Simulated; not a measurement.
# Cu2Yb2Ge2, PBE: a self-consistent calculation at fixed positions

Program: an electronic-structure code (development build), plane waves with its own PAW datasets. The cell is strained, with displaced atoms. It was generated, and needn't be a real material.

## Input

Lengths are in Å, energies in eV and positions fractional. Keys for the starting density, mixing and convergence are left out.

```yaml
crystal:
  lattice:
    - [2.170858, 3.621504, -0.060874]
    - [-2.112468, 3.587792, -0.00514]
    - [-0.093107, -0.06367, 7.029981]
  atoms:
    - { symbol: Cu, position: [0.311948, 0.339613, 0.722825] }
    - { symbol: Cu, position: [0.600232, 0.69947, 0.2254] }
    - { symbol: Yb, position: [0.97186, 0.95866, 0.029358] }
    - { symbol: Yb, position: [0.951195, 0.984501, 0.511743] }
    - { symbol: Ge, position: [0.311297, 0.392388, 0.287661] }
    - { symbol: Ge, position: [0.632417, 0.622882, 0.788172] }
kpoints:
  mp_grid: { grid: [5, 5, 3], shift: [0.0, 0.5, 0.0] }
magnetization:
  spin_polarized: false
scf:
  occupations: { method: fermi_dirac }
  lower_state_search: "off"
hamiltonian:
  pseudopotentials: { kind: paw }
  xc: pbe
basis:
  ecutwfc: 420
```

## Result

- Free energy: -49432.5020 eV per cell, -8238.7503 eV per atom (its zero depends on the PAW datasets)
- Energy extrapolated to zero smearing: -49432.3504 eV per cell
- Valence electrons: 114
- k-points at the start of the run: 38
- Spin: not polarised

Electrons near each atom are the smooth valence density's integral over a sphere (radii in Å: Cu 1.40, Yb 1.40, Ge 1.40). The spheres may overlap, only waves up to 11 Å⁻¹ are summed, and the values aren't ionic charges.

| Atom | Electrons |
|---|---|
| Cu 1 | 18.80 |
| Cu 2 | 18.89 |
| Yb 3 | 22.18 |
| Yb 4 | 22.15 |
| Ge 5 | 13.30 |
| Ge 6 | 13.18 |

Long-wave Fourier components of the smooth valence density, as the integral over the cell of the density times exp(-iG·r), in electrons:

| h k l | d, Å | Re | Im |
|---|---|---|---|
| 0 0 1 | 7.027 | -0.56 | -2.47 |
| 1 0 0 | 3.707 | 5.34 | 1.39 |
| 0 1 0 | 3.656 | 6.28 | 8.91 |
| 1 1 0 | 3.604 | 15.7 | 12.2 |
| 0 0 2 | 3.514 | -13.8 | -9.33 |
| 1 0 -1 | 3.322 | -7.61 | 4.04 |
| 0 1 1 | 3.261 | 14.5 | 5.81 |
| 1 0 1 | 3.236 | 4.90 | 7.12 |
| 1 1 -1 | 3.230 | 7.04 | -5.38 |
| 0 1 -1 | 3.226 | -14.3 | 14.6 |
| 1 1 1 | 3.184 | -5.23 | -11.7 |
| 1 0 -2 | 2.591 | 50.6 | 19.2 |
| 0 1 2 | 2.550 | 51.4 | -6.71 |
| 1 1 -2 | 2.539 | 36.3 | 17.9 |

This state isn't known to be the ground state.
